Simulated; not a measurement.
# S8CuFeCr4, LDA: a self-consistent calculation at fixed positions

Program: an electronic-structure code (development build), plane waves with its own PAW datasets. The cell is a slab in vacuum. It was generated, and needn't be a real material.

## Input

Lengths are in Å, energies in eV and positions fractional. Keys for the starting density, mixing and convergence are left out.

```yaml
crystal:
  lattice:
    - [6.848576, 0.0, 0.0]
    - [3.811756, 6.11109, 0.0]
    - [0.0, 0.0, 16.357806]
  atoms:
    - { symbol: S, position: [0.343249, 0.351229, 0.272473], spin: 0.0 }
    - { symbol: S, position: [0.036885, 0.499849, 0.125822], spin: 0.0 }
    - { symbol: S, position: [0.529213, 0.512197, 0.119629], spin: 0.0 }
    - { symbol: S, position: [0.545246, 0.032069, 0.110112], spin: 0.0 }
    - { symbol: S, position: [0.030843, 0.025576, 0.117533], spin: 0.0 }
    - { symbol: S, position: [0.383797, 0.84721, 0.284193], spin: 0.0 }
    - { symbol: S, position: [0.882112, 0.858165, 0.295143], spin: 0.0 }
    - { symbol: S, position: [0.910183, 0.326455, 0.29281], spin: 0.0 }
    - { symbol: Cu, position: [0.686861, 0.677128, 0.067703], spin: 1.0 }
    - { symbol: Fe, position: [0.719845, 0.664331, 0.324567], spin: 4.0 }
    - { symbol: Cr, position: [0.346698, 0.33376, 0.005405], spin: 3.0 }
    - { symbol: Cr, position: [0.709167, 0.168899, 0.207904], spin: 3.0 }
    - { symbol: Cr, position: [0.228014, 0.173776, 0.190533], spin: 3.0 }
    - { symbol: Cr, position: [0.183132, 0.6944, 0.183609], spin: 3.0 }
kpoints:
  mp_grid: { grid: [3, 3, 1], shift: [0.5, 0.5, 0.0] }
magnetization:
  spin_polarized: true
scf:
  occupations: { method: fermi_dirac, width: 0.0411 }
hamiltonian:
  pseudopotentials: { kind: paw }
  xc: lda
basis:
  ecutwfc: 420
```

## Result

- Free energy: -31223.0681 eV per cell, -2230.2192 eV per atom (its zero depends on the PAW datasets)
- Energy extrapolated to zero smearing: -31223.0330 eV per cell
- Valence electrons: 139
- k-points at the start of the run: 5
- Spin: collinear
- Total spin moment of the cell: about 8.3 μB

Electrons near each atom are the smooth valence density's integral over a sphere (radii in Å: S 1.32, Cu 1.40, Fe 1.40, Cr 1.40). The spheres may overlap, only waves up to 11 Å⁻¹ are summed, and the values aren't ionic charges. The spin moments are the program's own, from other spheres that don't overlap.

| Atom | Electrons | Spin moment, μB |
|---|---|---|
| S 1 | 5.31 | -0.08 |
| S 2 | 5.44 | -0.12 |
| S 3 | 5.38 | -0.11 |
| S 4 | 5.39 | -0.12 |
| S 5 | 5.33 | -0.06 |
| S 6 | 5.33 | -0.10 |
| S 7 | 5.28 | -0.11 |
| S 8 | 5.31 | -0.11 |
| Cu 9 | 18.67 | -0.07 |
| Fe 10 | 15.84 | -2.53 |
| Cr 11 | 12.77 | 3.78 |
| Cr 12 | 13.34 | 2.37 |
| Cr 13 | 13.66 | 2.17 |
| Cr 14 | 13.44 | 2.24 |

Long-wave Fourier components of the smooth valence density, as its integral over the cell times exp(-iG·r), in electrons:

| h k l | d, Å | Re | Im |
|---|---|---|---|
| 0 0 1 | 16.358 | 49.8 | -99.6 |
| 0 0 2 | 8.179 | -31.0 | -39.7 |
| 1 1 0 | 6.133 | -20.5 | -1.44 |
| 0 1 0 | 6.111 | -13.2 | 5.37 |
| 1 0 0 | 5.811 | -11.4 | 7.37 |
| 1 1 1 | 5.743 | -12.3 | 15.0 |
| 1 1 -1 | 5.743 | -4.25 | -0.94 |
| 0 1 1 | 5.725 | -2.41 | -2.47 |
| 0 1 -1 | 5.725 | -13.8 | -7.74 |
| 1 0 1 | 5.476 | -3.87 | -6.59 |
| 1 0 -1 | 5.476 | -18.3 | -8.30 |
| 0 0 3 | 5.453 | 0.31 | 1.42 |
| 1 1 2 | 4.907 | -6.08 | -3.59 |
| 1 1 -2 | 4.907 | -16.1 | 4.19 |

This state isn't known to be the ground state.
